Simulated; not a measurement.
# Rh6Ta2, r2SCAN +U: a self-consistent calculation at fixed positions

Program: an electronic-structure code (development build), plane waves with its own PAW datasets. The cell is disordered. It was generated, and needn't be a real material.

## Input

Lengths are in Å, energies in eV and positions fractional. Keys for the starting density, mixing and convergence are left out.

```yaml
crystal:
  lattice:
    - [5.531955, -0.59844, 0.45459]
    - [0.669921, 4.170119, 0.279669]
    - [0.056237, -0.484974, 4.967696]
  atoms:
    - { symbol: Rh, position: [0.821146, 0.557044, 0.377317] }
    - { symbol: Rh, position: [0.980553, 0.936938, 0.668146] }
    - { symbol: Rh, position: [0.197186, 0.430199, 0.554499] }
    - { symbol: Rh, position: [0.526974, 0.204235, 0.252368] }
    - { symbol: Rh, position: [0.193084, 0.746229, 0.179425] }
    - { symbol: Rh, position: [0.194588, 0.234624, 0.986584] }
    - { symbol: Ta, position: [0.474762, 0.86742, 0.665431] }
    - { symbol: Ta, position: [0.78514, 0.458344, 0.878568] }
kpoints:
  mp_grid: { grid: [3, 4, 4], shift: [0.0, 0.5, 0.0] }
magnetization:
  spin_polarized: false
scf:
  occupations: { method: fermi_dirac }
  lower_state_search: "off"
hamiltonian:
  pseudopotentials: { kind: paw }
  xc: r2scan
  hubbard:
    projectors: all-electron-ortho-atomic
    sites: [{ species: Rh, l: d, u: 4.48, j: 0.73 }]
basis:
  ecutwfc: 500
```

## Result

- Free energy: -58359.9142 eV per cell, -7294.9893 eV per atom (its zero depends on the PAW datasets)
- Energy extrapolated to zero smearing: -58359.8037 eV per cell
- Valence electrons: 128
- k-points at the start of the run: 24
- Spin: not polarised

Electrons near each atom are the smooth valence density's integral over a sphere (radii in Å: Rh 1.40, Ta 1.40). The spheres may overlap, only waves up to 11 Å⁻¹ are summed, and the values aren't ionic charges.

| Atom | Electrons |
|---|---|
| Rh 1 | 17.07 |
| Rh 2 | 17.01 |
| Rh 3 | 17.28 |
| Rh 4 | 16.81 |
| Rh 5 | 16.92 |
| Rh 6 | 17.24 |
| Ta 7 | 11.33 |
| Ta 8 | 11.52 |

Eigenvalues of the Hubbard occupation matrices (for one spin):

- Rh 1 4d: 0.79 0.81 0.84 0.88 0.89
- Rh 2 4d: 0.77 0.83 0.85 0.88 0.90
- Rh 3 4d: 0.77 0.82 0.84 0.88 0.89
- Rh 4 4d: 0.81 0.82 0.85 0.86 0.89
- Rh 5 4d: 0.75 0.81 0.83 0.87 0.93
- Rh 6 4d: 0.78 0.79 0.83 0.86 0.90

Long-wave Fourier components of the smooth valence density, as its integral over the cell times exp(-iG·r), in electrons:

| h k l | d, Å | Re | Im |
|---|---|---|---|
| 1 0 0 | 5.543 | 13.5 | -15.5 |
| 0 0 1 | 4.962 | -8.43 | -3.37 |
| 0 1 0 | 4.224 | -10.1 | -4.25 |
| 1 0 1 | 3.905 | -3.54 | 3.50 |
| 1 0 -1 | 3.519 | -0.95 | -19.3 |
| 1 1 0 | 3.461 | -11.4 | 3.55 |
| 0 1 -1 | 3.272 | 8.28 | -20.5 |
| 1 -1 0 | 3.267 | -2.32 | -16.2 |
| 0 1 1 | 3.163 | 3.51 | -1.11 |
| 1 1 1 | 2.889 | 15.5 | -9.63 |
| 1 -1 1 | 2.846 | -19.2 | 12.3 |
| 1 1 -1 | 2.791 | -6.28 | -8.47 |
| 2 0 0 | 2.772 | -10.0 | -7.79 |
| 1 -1 -1 | 2.624 | 19.5 | -21.5 |

This state isn't known to be the ground state.
